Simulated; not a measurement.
# Ge4Fe6Li, r2SCAN: a self-consistent calculation at fixed positions

Program: an electronic-structure code (development build), plane waves with its own PAW datasets. The cell is strained, with displaced atoms. It was generated, and needn't be a real material.

## Input

Lengths are in Å, energies in eV and positions fractional. Keys for the starting density, mixing and convergence are left out.

```yaml
crystal:
  lattice:
    - [0.05453, 5.110713, -0.078551]
    - [4.175952, -2.508128, -0.002244]
    - [2.86099, 0.133481, -6.749906]
  atoms:
    - { symbol: Ge, position: [0.336127, 0.662013, 0.500188] }
    - { symbol: Ge, position: [0.659239, 0.324857, 0.500503] }
    - { symbol: Ge, position: [0.125385, 0.251277, 0.879647] }
    - { symbol: Ge, position: [0.88199, 0.756378, 0.118662] }
    - { symbol: Fe, position: [0.415886, 0.809524, 0.189614] }
    - { symbol: Fe, position: [0.593499, 0.195787, 0.80641] }
    - { symbol: Li, position: [0.999957, 0.010286, 0.494102] }
    - { symbol: Fe, position: [0.604225, 0.714948, 0.812488] }
    - { symbol: Fe, position: [0.902688, 0.296344, 0.192646] }
    - { symbol: Fe, position: [0.390191, 0.288586, 0.191609] }
    - { symbol: Fe, position: [0.1012, 0.699235, 0.805502] }
kpoints:
  mp_grid: { grid: [4, 5, 3], shift: [0.5, 0.0, 0.0] }
magnetization:
  spin_polarized: false
scf:
  occupations: { method: fermi_dirac }
  lower_state_search: "off"
hamiltonian:
  pseudopotentials: { kind: paw }
  xc: r2scan
basis:
  ecutwfc: 500
```

## Result

- Free energy: -44320.6272 eV per cell, -4029.1479 eV per atom (its zero depends on the PAW datasets)
- Energy extrapolated to zero smearing: -44320.2799 eV per cell
- Valence electrons: 155
- k-points at the start of the run: 30
- Spin: not polarised

Electrons near each atom are the smooth valence density's integral over a sphere (radii in Å: Ge 1.40, Fe 1.40, Li 1.40). The spheres may overlap, only waves up to 11 Å⁻¹ are summed, and the values aren't ionic charges.

| Atom | Electrons |
|---|---|
| Ge 1 | 13.21 |
| Ge 2 | 13.23 |
| Ge 3 | 13.85 |
| Ge 4 | 13.76 |
| Fe 5 | 16.11 |
| Fe 6 | 16.14 |
| Li 7 | 3.12 |
| Fe 8 | 15.95 |
| Fe 9 | 16.03 |
| Fe 10 | 15.92 |
| Fe 11 | 16.06 |

Long-wave Fourier components of the smooth valence density, as the integral over the cell of the density times exp(-iG·r), in electrons:

| h k l | d, Å | Re | Im |
|---|---|---|---|
| 0 0 1 | 6.719 | 22.5 | 0.11 |
| 1 0 0 | 4.274 | -15.3 | -0.52 |
| 1 -1 0 | 4.242 | -14.4 | 1.90 |
| 0 1 1 | 4.128 | -1.90 | 0.19 |
| 1 0 1 | 4.092 | 9.80 | -0.23 |
| 1 -1 -1 | 3.950 | 8.89 | 1.79 |
| 0 1 0 | 3.854 | -13.0 | -0.79 |
| 0 0 2 | 3.360 | -30.4 | -0.13 |
| 1 -1 1 | 3.308 | 15.4 | -0.74 |
| 1 0 -1 | 3.260 | 15.0 | 0.35 |
| 0 1 2 | 3.256 | -0.41 | -0.35 |
| 1 0 2 | 3.029 | 10.5 | -0.19 |
| 1 -1 -2 | 2.925 | 13.2 | -0.48 |
| 0 1 -1 | 2.883 | 13.8 | 1.64 |

This state isn't known to be the ground state. Spin polarisation was switched off, and a magnetic state may lie much lower.
